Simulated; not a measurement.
# BaTiO3, r2SCAN: a self-consistent calculation at fixed positions

Program: an electronic-structure code (development build), plane waves with its own PAW datasets. The cell is a slab in vacuum. It was generated, and needn't be a real material.

## Input

Lengths are in Å, energies in eV and positions fractional. Keys for the starting density, mixing and convergence are left out.

```yaml
crystal:
  lattice:
    - [4.055686, 0.0, 0.0]
    - [0.012982, -5.670082, 0.0]
    - [0.0, 0.0, 18.53133078]
  atoms:
    - { symbol: Ba, position: [0.029719, 0.873708, 0.45868266] }
    - { symbol: Ti, position: [0.466334, 0.359163, 0.45909296] }
    - { symbol: O, position: [0.514226, 0.620833, 0.54131735] }
    - { symbol: O, position: [0.5181, 0.112066, 0.53916841] }
    - { symbol: O, position: [0.966395, 0.379563, 0.45948923] }
kpoints:
  mp_grid: { grid: [5, 3, 1], shift: [0.5, 0.5, 0.0] }
magnetization:
  spin_polarized: false
scf:
  occupations: { method: fermi_dirac }
  lower_state_search: "off"
hamiltonian:
  pseudopotentials: { kind: paw }
  xc: r2scan
efield:
  axis: 3
  dipole_correction: true
basis:
  ecutwfc: 500
```

## Result

- Free energy: -10174.7676 eV per cell, -2034.9535 eV per atom (its zero depends on the PAW datasets)
- Energy extrapolated to zero smearing: -10174.7535 eV per cell
- Valence electrons: 40
- k-points at the start of the run: 8
- Spin: not polarised

Electrons near each atom are the smooth valence density's integral over a sphere (radii in Å: Ba 1.40, Ti 1.40, O 0.95). The spheres may overlap, only waves up to 11 Å⁻¹ are summed, and the values aren't ionic charges.

| Atom | Electrons |
|---|---|
| Ba 1 | 7.34 |
| Ti 2 | 11.01 |
| O 3 | 5.38 |
| O 4 | 5.42 |
| O 5 | 5.63 |

Long-wave Fourier components of the smooth valence density, as its integral over the cell times exp(-iG·r), in electrons:

| h k l | d, Å | Re | Im |
|---|---|---|---|
| 0 0 1 | 18.531 | -38.1 | -3.74 |
| 0 0 2 | 9.266 | 32.7 | 6.66 |
| 0 0 3 | 6.177 | -25.1 | -8.32 |
| 0 1 0 | 5.670 | -5.43 | -6.50 |
| 0 1 1 | 5.422 | 3.43 | 7.68 |
| 0 1 -1 | 5.422 | 7.03 | 4.87 |
| 0 1 2 | 4.836 | -1.24 | -8.35 |
| 0 1 -2 | 4.836 | -8.10 | -2.92 |
| 0 0 4 | 4.633 | 16.5 | 8.71 |
| 0 1 3 | 4.177 | -0.97 | 8.49 |
| 0 1 -3 | 4.177 | 8.53 | 0.81 |
| 1 0 0 | 4.056 | -8.42 | -0.62 |
| 1 0 1 | 3.962 | 7.50 | -2.54 |
| 1 0 -1 | 3.962 | 8.84 | 3.69 |

This state isn't known to be the ground state.
